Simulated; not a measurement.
# Co4As12, a composed functional: a self-consistent calculation at fixed positions

Program: an electronic-structure code (development build), plane waves with its own PAW datasets. The cell is a slab in vacuum. It was generated, and needn't be a real material.

## Input

Lengths are in Å, energies in eV and positions fractional. Keys for the starting density, mixing and convergence are left out.

```yaml
crystal:
  lattice:
    - [6.979839, 0.0, 0.0]
    - [-2.165649, -6.676533, 0.0]
    - [0.0, 0.0, 21.79179189]
  atoms:
    - { symbol: Co, position: [0.376004, 0.397562, 0.42196461] }
    - { symbol: Co, position: [0.897257, 0.885533, 0.42909794] }
    - { symbol: Co, position: [0.632355, 0.122352, 0.55079724] }
    - { symbol: Co, position: [0.130125, 0.636296, 0.55550321] }
    - { symbol: As, position: [0.087564, 0.450333, 0.39388225] }
    - { symbol: As, position: [0.969052, 0.606791, 0.46440193] }
    - { symbol: As, position: [0.661633, 0.313387, 0.46387625] }
    - { symbol: As, position: [0.805278, 0.157292, 0.39005512] }
    - { symbol: As, position: [0.050334, 0.89152, 0.58500436] }
    - { symbol: As, position: [0.356104, 0.19399, 0.59330383] }
    - { symbol: As, position: [0.199052, 0.355264, 0.51878859] }
    - { symbol: As, position: [0.897508, 0.041598, 0.52374789] }
    - { symbol: As, position: [0.22072, 0.018582, 0.42970716] }
    - { symbol: As, position: [0.382395, 0.880813, 0.50734388] }
    - { symbol: As, position: [0.551839, 0.730716, 0.4348057] }
    - { symbol: As, position: [0.877132, 0.384273, 0.60994488] }
kpoints:
  mp_grid: { grid: [3, 3, 1], shift: [0.5, 0.0, 0.0] }
magnetization:
  spin_polarized: false
scf:
  occupations: { method: fermi_dirac }
  lower_state_search: "off"
hamiltonian:
  pseudopotentials: { kind: paw }
  xc: { exchange: { rpbe: 0.72, slater: 0.28 }, correlation: pbe }
efield:
  axis: 3
  dipole_correction: true
basis:
  ecutwfc: 420
```

## Result

- Free energy: -78333.7232 eV per cell, -4895.8577 eV per atom (its zero depends on the PAW datasets)
- Energy extrapolated to zero smearing: -78333.5377 eV per cell
- Valence electrons: 248
- k-points at the start of the run: 5
- Spin: not polarised

Electrons near each atom are the smooth valence density's integral over a sphere (radii in Å: Co 1.39, As 1.40). The spheres may overlap, only waves up to 11 Å⁻¹ are summed, and the values aren't ionic charges.

| Atom | Electrons |
|---|---|
| Co 1 | 16.91 |
| Co 2 | 17.26 |
| Co 3 | 17.27 |
| Co 4 | 17.33 |
| As 5 | 14.42 |
| As 6 | 14.51 |
| As 7 | 14.27 |
| As 8 | 14.19 |
| As 9 | 14.47 |
| As 10 | 14.06 |
| As 11 | 14.21 |
| As 12 | 14.54 |
| As 13 | 14.21 |
| As 14 | 14.42 |
| As 15 | 14.10 |
| As 16 | 13.79 |

Long-wave Fourier components of the smooth valence density, as its integral over the cell times exp(-iG·r), in electrons:

| h k l | d, Å | Re | Im |
|---|---|---|---|
| 0 0 1 | 21.792 | -222 | -11.8 |
| 0 0 2 | 10.896 | 154 | 19.5 |
| 0 0 3 | 7.264 | -69.2 | -20.8 |
| 0 1 0 | 6.676 | 10.6 | -24.1 |
| 1 0 0 | 6.639 | 32.9 | -9.96 |
| 0 1 1 | 6.384 | -8.01 | 23.6 |
| 0 1 -1 | 6.384 | -14.3 | 12.8 |
| 1 0 1 | 6.351 | -22.2 | 12.6 |
| 1 0 -1 | 6.351 | -31.8 | 7.42 |
| 0 1 2 | 5.693 | 5.74 | -14.3 |
| 0 1 -2 | 5.693 | 18.4 | 6.45 |
| 1 0 2 | 5.670 | 3.63 | -15.0 |
| 1 0 -2 | 5.670 | 21.0 | -4.20 |
| 1 -1 0 | 5.662 | -19.9 | -1.02 |

This state isn't known to be the ground state.
